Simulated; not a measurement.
# Sr2O2, r2SCAN: a self-consistent calculation at fixed positions

Program: an electronic-structure code (development build), plane waves with its own PAW datasets. The cell is disordered. It was generated, and needn't be a real material.

## Input

Lengths are in Å, energies in eV and positions fractional. Keys for the starting density, mixing and convergence are left out.

```yaml
crystal:
  lattice:
    - [3.718641, -0.857622, 0.163801]
    - [-0.65871, 4.50077, -0.001029]
    - [0.122241, 0.42771, 4.004303]
  atoms:
    - { symbol: Sr, position: [0.484902, 0.904601, 0.749591] }
    - { symbol: Sr, position: [0.134092, 0.258032, 0.197837] }
    - { symbol: O, position: [0.737756, 0.660349, 0.166816] }
    - { symbol: O, position: [0.914686, 0.581329, 0.504069] }
kpoints:
  mp_grid: { grid: [5, 4, 5], shift: [0.5, 0.0, 0.0] }
magnetization:
  spin_polarized: false
scf:
  occupations: { method: fermi_dirac }
  lower_state_search: "off"
hamiltonian:
  pseudopotentials: { kind: paw }
  xc: r2scan
basis:
  ecutwfc: 500
```

## Result

- Free energy: -8245.1647 eV per cell, -2061.2912 eV per atom (its zero depends on the PAW datasets)
- Energy extrapolated to zero smearing: -8245.1294 eV per cell
- Valence electrons: 32
- k-points at the start of the run: 51
- Spin: not polarised

Electrons near each atom are the smooth valence density's integral over a sphere (radii in Å: Sr 1.40, O 0.95). The spheres may overlap, only waves up to 11 Å⁻¹ are summed, and the values aren't ionic charges.

| Atom | Electrons |
|---|---|
| Sr 1 | 8.25 |
| Sr 2 | 8.32 |
| O 3 | 5.68 |
| O 4 | 5.61 |

Long-wave Fourier components of the smooth valence density, as its integral over the cell times exp(-iG·r), in electrons:

| h k l | d, Å | Re | Im |
|---|---|---|---|
| 0 1 0 | 4.204 | -2.47 | 4.13 |
| 0 0 1 | 3.992 | -0.61 | -3.84 |
| 1 0 0 | 3.544 | 2.10 | 2.67 |
| 1 -1 0 | 3.400 | 1.08 | 0.04 |
| 0 1 1 | 3.097 | -1.29 | 4.39 |
| 1 0 1 | 2.780 | -1.91 | -7.20 |
| 0 1 -1 | 2.727 | 5.58 | -6.86 |
| 1 -1 -1 | 2.608 | 5.54 | 12.4 |
| 1 -1 1 | 2.570 | 4.04 | -5.60 |
| 1 0 -1 | 2.538 | -3.79 | 4.78 |
| 1 1 0 | 2.319 | -11.3 | -6.33 |
| 1 -2 0 | 2.200 | -6.24 | 6.18 |
| 1 1 1 | 2.129 | -0.32 | 0.50 |
| 0 2 0 | 2.102 | -1.40 | -2.79 |

This state isn't known to be the ground state.
